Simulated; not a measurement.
# Au2S5Ta2, PBE: a self-consistent calculation at fixed positions

Program: an electronic-structure code (development build), plane waves with its own PAW datasets. The cell is a crystal's, with a point defect. It was generated, and needn't be a real material.

## Input

Lengths are in Å, energies in eV and positions fractional. Keys for the starting density, mixing and convergence are left out.

```yaml
crystal:
  lattice:
    - [3.370199, 0.043476, 0.005525]
    - [1.594549, -7.020578, 0.009167]
    - [-0.012682, 0.007058, -7.684051]
  atoms:
    - { symbol: Au, position: [0.009328, 0.994259, 0.767648] }
    - { symbol: Au, position: [0.044913, 0.994486, 0.234179] }
    - { symbol: S, position: [0.882341, 0.223615, 0.043781] }
    - { symbol: S, position: [0.054951, 0.789333, 0.51767] }
    - { symbol: S, position: [0.328981, 0.349774, 0.351853] }
    - { symbol: Ta, position: [0.262602, 0.481121, 0.02351] }
    - { symbol: Ta, position: [0.736619, 0.520815, 0.502715] }
    - { symbol: S, position: [0.717123, 0.643637, 0.181993] }
    - { symbol: S, position: [0.334759, 0.335173, 0.660112] }
kpoints:
  mp_grid: { grid: [6, 3, 3], shift: [0.5, 0.5, 0.5] }
magnetization:
  spin_polarized: false
scf:
  occupations: { method: fermi_dirac, width: 0.0381 }
  lower_state_search: "off"
hamiltonian:
  pseudopotentials: { kind: paw }
  xc: pbe
basis:
  ecutwfc: 420
```

## Result

- Free energy: -50675.6182 eV per cell, -5630.6242 eV per atom (its zero depends on the PAW datasets)
- Energy extrapolated to zero smearing: -50675.6141 eV per cell
- Valence electrons: 94
- k-points at the start of the run: 27
- Spin: not polarised

Electrons near each atom are the smooth valence density's integral over a sphere (radii in Å: Au 1.40, S 1.32, Ta 1.40). The spheres may overlap, only waves up to 11 Å⁻¹ are summed, and the values aren't ionic charges.

| Atom | Electrons |
|---|---|
| Au 1 | 17.70 |
| Au 2 | 17.88 |
| S 3 | 5.65 |
| S 4 | 5.46 |
| S 5 | 5.63 |
| Ta 6 | 11.26 |
| Ta 7 | 11.44 |
| S 8 | 5.59 |
| S 9 | 5.47 |

Long-wave Fourier components of the smooth valence density, as its integral over the cell times exp(-iG·r), in electrons:

| h k l | d, Å | Re | Im |
|---|---|---|---|
| 0 0 1 | 7.684 | -0.39 | -6.94 |
| 0 1 0 | 7.041 | 5.52 | -3.34 |
| 0 1 -1 | 5.196 | 3.05 | -9.27 |
| 0 1 1 | 5.186 | 6.38 | -1.28 |
| 0 0 2 | 3.842 | -9.59 | -7.66 |
| 0 2 0 | 3.520 | 32.1 | 5.12 |
| 0 1 -2 | 3.375 | -36.6 | -3.69 |
| 0 1 2 | 3.370 | -35.1 | 3.25 |
| 1 0 0 | 3.296 | 24.9 | -5.43 |
| 1 1 0 | 3.258 | 23.2 | 0.22 |
| 0 2 -1 | 3.203 | 6.25 | -2.28 |
| 0 2 1 | 3.198 | 0.71 | -3.00 |
| 1 0 -1 | 3.032 | 3.78 | -7.70 |
| 1 0 1 | 3.026 | 2.37 | -6.47 |

This state isn't known to be the ground state.
